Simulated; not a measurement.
# Cu8Sr2S6, LDA: a self-consistent calculation at fixed positions

Program: an electronic-structure code (development build), plane waves with its own PAW datasets. The cell is a slab in vacuum. It was generated, and needn't be a real material.

## Input

Lengths are in Å, energies in eV and positions fractional. Keys for the starting density, mixing and convergence are left out.

```yaml
crystal:
  lattice:
    - [10.278009, 0.0, 0.0]
    - [0.21673, -7.107774, 0.0]
    - [0.0, 0.0, 20.41816597]
  atoms:
    - { symbol: Cu, position: [0.473226, 0.745861, 0.44256256], spin: 1.0 }
    - { symbol: Cu, position: [0.979317, 0.152451, 0.47844168], spin: 1.0 }
    - { symbol: Cu, position: [0.528769, 0.15289, 0.48254791], spin: 1.0 }
    - { symbol: Cu, position: [0.025026, 0.758331, 0.4384458], spin: 1.0 }
    - { symbol: Sr, position: [0.752696, 0.502556, 0.41629596], spin: 0.0 }
    - { symbol: Sr, position: [0.260644, 0.411408, 0.50651564], spin: 0.0 }
    - { symbol: S, position: [0.254797, 0.811209, 0.44468329], spin: 0.0 }
    - { symbol: S, position: [0.751666, 0.079101, 0.4741735], spin: 0.0 }
    - { symbol: S, position: [0.561557, 0.604897, 0.52940559], spin: 0.0 }
    - { symbol: S, position: [0.066609, 0.144526, 0.58370404], spin: 0.0 }
    - { symbol: S, position: [0.460885, 0.140605, 0.58302223], spin: 0.0 }
    - { symbol: S, position: [0.945475, 0.598686, 0.52579816], spin: 0.0 }
    - { symbol: Cu, position: [0.637149, 0.88865, 0.55859538], spin: 1.0 }
    - { symbol: Cu, position: [0.131887, 0.864625, 0.55841885], spin: 1.0 }
    - { symbol: Cu, position: [0.377848, 0.876991, 0.55851764], spin: 1.0 }
    - { symbol: Cu, position: [0.882815, 0.872103, 0.5578747], spin: 1.0 }
kpoints:
  mp_grid: { grid: [2, 3, 1], shift: [0.5, 0.0, 0.0] }
magnetization:
  spin_polarized: true
scf:
  occupations: { method: fermi_dirac }
hamiltonian:
  pseudopotentials: { kind: paw }
  xc: lda
efield:
  axis: 3
  dipole_correction: true
basis:
  ecutwfc: 420
```

## Result

- Free energy: -64549.0683 eV per cell, -4034.3168 eV per atom (its zero depends on the PAW datasets)
- Energy extrapolated to zero smearing: -64549.0230 eV per cell
- Valence electrons: 208
- k-points at the start of the run: 3
- Spin: collinear, with every site's spin moment under 0.01 μB

Electrons near each atom are the smooth valence density's integral over a sphere (radii in Å: Cu 1.40, Sr 1.40, S 1.32). The spheres may overlap, only waves up to 11 Å⁻¹ are summed, and the values aren't ionic charges.

| Atom | Electrons |
|---|---|
| Cu 1 | 18.54 |
| Cu 2 | 18.32 |
| Cu 3 | 18.54 |
| Cu 4 | 18.35 |
| Sr 5 | 7.94 |
| Sr 6 | 7.93 |
| S 7 | 5.22 |
| S 8 | 5.22 |
| S 9 | 5.25 |
| S 10 | 5.24 |
| S 11 | 5.36 |
| S 12 | 5.29 |
| Cu 13 | 18.48 |
| Cu 14 | 18.54 |
| Cu 15 | 18.53 |
| Cu 16 | 18.53 |

Long-wave Fourier components of the smooth valence density, as its integral over the cell times exp(-iG·r), in electrons:

| h k l | d, Å | Re | Im |
|---|---|---|---|
| 0 0 1 | 20.418 | -194 | 9.35 |
| 1 0 0 | 10.273 | 0.25 | -0.04 |
| 0 0 2 | 10.209 | 157 | -16.5 |
| 1 0 1 | 9.177 | 3.24 | -0.94 |
| 1 0 -1 | 9.177 | -3.31 | 1.01 |
| 1 0 2 | 7.242 | -5.70 | 1.69 |
| 1 0 -2 | 7.242 | 4.57 | -1.65 |
| 0 1 0 | 7.108 | 61.8 | 53.2 |
| 0 0 3 | 6.806 | -106 | 20.0 |
| 0 1 1 | 6.713 | -61.9 | -28.7 |
| 0 1 -1 | 6.713 | -54.1 | -67.5 |
| 1 1 0 | 5.930 | 9.99 | 2.78 |
| 0 1 2 | 5.833 | 56.1 | -0.46 |
| 0 1 -2 | 5.833 | 38.9 | 67.4 |

This state isn't known to be the ground state.
